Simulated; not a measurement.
# Se12Mo6, PBE: a self-consistent calculation at fixed positions

Program: an electronic-structure code (development build), plane waves with its own PAW datasets. The cell is a slab in vacuum. It was generated, and needn't be a real material.

## Input

Lengths are in Å, energies in eV and positions fractional. Keys for the starting density, mixing and convergence are left out.

```yaml
crystal:
  lattice:
    - [3.267429, 0.0, 0.0]
    - [1.525787, 2.94187, 0.0]
    - [0.0, 0.0, 56.8510767]
  atoms:
    - { symbol: Se, position: [0.43353, 0.210363, 0.3349134] }
    - { symbol: Se, position: [0.604092, 0.065561, 0.57094559] }
    - { symbol: Se, position: [0.750274, 0.900092, 0.80874935] }
    - { symbol: Se, position: [0.738208, 0.591122, 0.21826586] }
    - { symbol: Se, position: [0.873233, 0.470458, 0.4534653] }
    - { symbol: Se, position: [0.035408, 0.358321, 0.69026662] }
    - { symbol: Se, position: [0.376895, 0.313107, 0.1587778] }
    - { symbol: Se, position: [0.53402, 0.130792, 0.39816407] }
    - { symbol: Se, position: [0.621779, 0.065901, 0.63072322] }
    - { symbol: Se, position: [0.754969, 0.59981, 0.27672658] }
    - { symbol: Se, position: [0.920992, 0.450315, 0.51260292] }
    - { symbol: Se, position: [0.061849, 0.246159, 0.75114629] }
    - { symbol: Mo, position: [0.408861, 0.299064, 0.24778948] }
    - { symbol: Mo, position: [0.569718, 0.089574, 0.483889] }
    - { symbol: Mo, position: [0.713089, 0.965669, 0.71914746] }
    - { symbol: Mo, position: [0.806657, 0.547067, 0.36668813] }
    - { symbol: Mo, position: [0.95089, 0.389122, 0.60235237] }
    - { symbol: Mo, position: [0.16847, 0.153672, 0.8412222] }
kpoints:
  mp_grid: { grid: [6, 6, 1], shift: [0.5, 0.0, 0.0] }
magnetization:
  spin_polarized: false
scf:
  occupations: { method: fermi_dirac }
hamiltonian:
  pseudopotentials: { kind: paw }
  xc: pbe
basis:
  ecutwfc: 420
efield:
  axis: 3
  dipole_correction: true
```

## Result

- Free energy: -95370.8792 eV per cell, -5298.3822 eV per atom (its zero depends on the PAW datasets)
- Energy extrapolated to zero smearing: -95370.7995 eV per cell
- Valence electrons: 276
- k-points at the start of the run: 18
- Spin: not polarised

Electrons near each atom are the smooth valence density's integral over a sphere (radii in Å: Se 1.40, Mo 1.40). The spheres may overlap, only waves up to 11 Å⁻¹ are summed, and the values aren't ionic charges.

| Atom | Electrons |
|---|---|
| Se 1 | 15.00 |
| Se 2 | 15.02 |
| Se 3 | 14.95 |
| Se 4 | 15.11 |
| Se 5 | 15.08 |
| Se 6 | 15.16 |
| Se 7 | 14.46 |
| Se 8 | 15.04 |
| Se 9 | 15.19 |
| Se 10 | 15.17 |
| Se 11 | 15.17 |
| Se 12 | 15.00 |
| Mo 13 | 12.80 |
| Mo 14 | 12.75 |
| Mo 15 | 12.67 |
| Mo 16 | 12.55 |
| Mo 17 | 12.73 |
| Mo 18 | 12.26 |

Long-wave Fourier components of the smooth valence density, as its integral over the cell times exp(-iG·r), in electrons:

| h k l | d, Å | Re | Im |
|---|---|---|---|
| 0 0 1 | 56.851 | -97.7 | 0.92 |
| 0 0 2 | 28.425 | -57.3 | 2.14 |
| 0 0 3 | 18.950 | -16.5 | 1.36 |
| 0 0 4 | 14.213 | 13.9 | -0.10 |
| 0 0 5 | 11.370 | 19.0 | -6.96 |
| 0 0 6 | 9.475 | 7.55 | -3.73 |
| 0 0 7 | 8.122 | 2.81 | 1.62 |
| 0 0 8 | 7.106 | 24.6 | 39.0 |
| 0 0 9 | 6.317 | -48.0 | -42.9 |
| 0 0 10 | 5.685 | -7.08 | -6.50 |
| 0 0 11 | 5.168 | 5.31 | 11.9 |
| 0 0 12 | 4.738 | 17.8 | 12.1 |
| 0 0 13 | 4.373 | 12.0 | 3.37 |
| 0 0 14 | 4.061 | -0.89 | 2.72 |

This state isn't known to be the ground state.
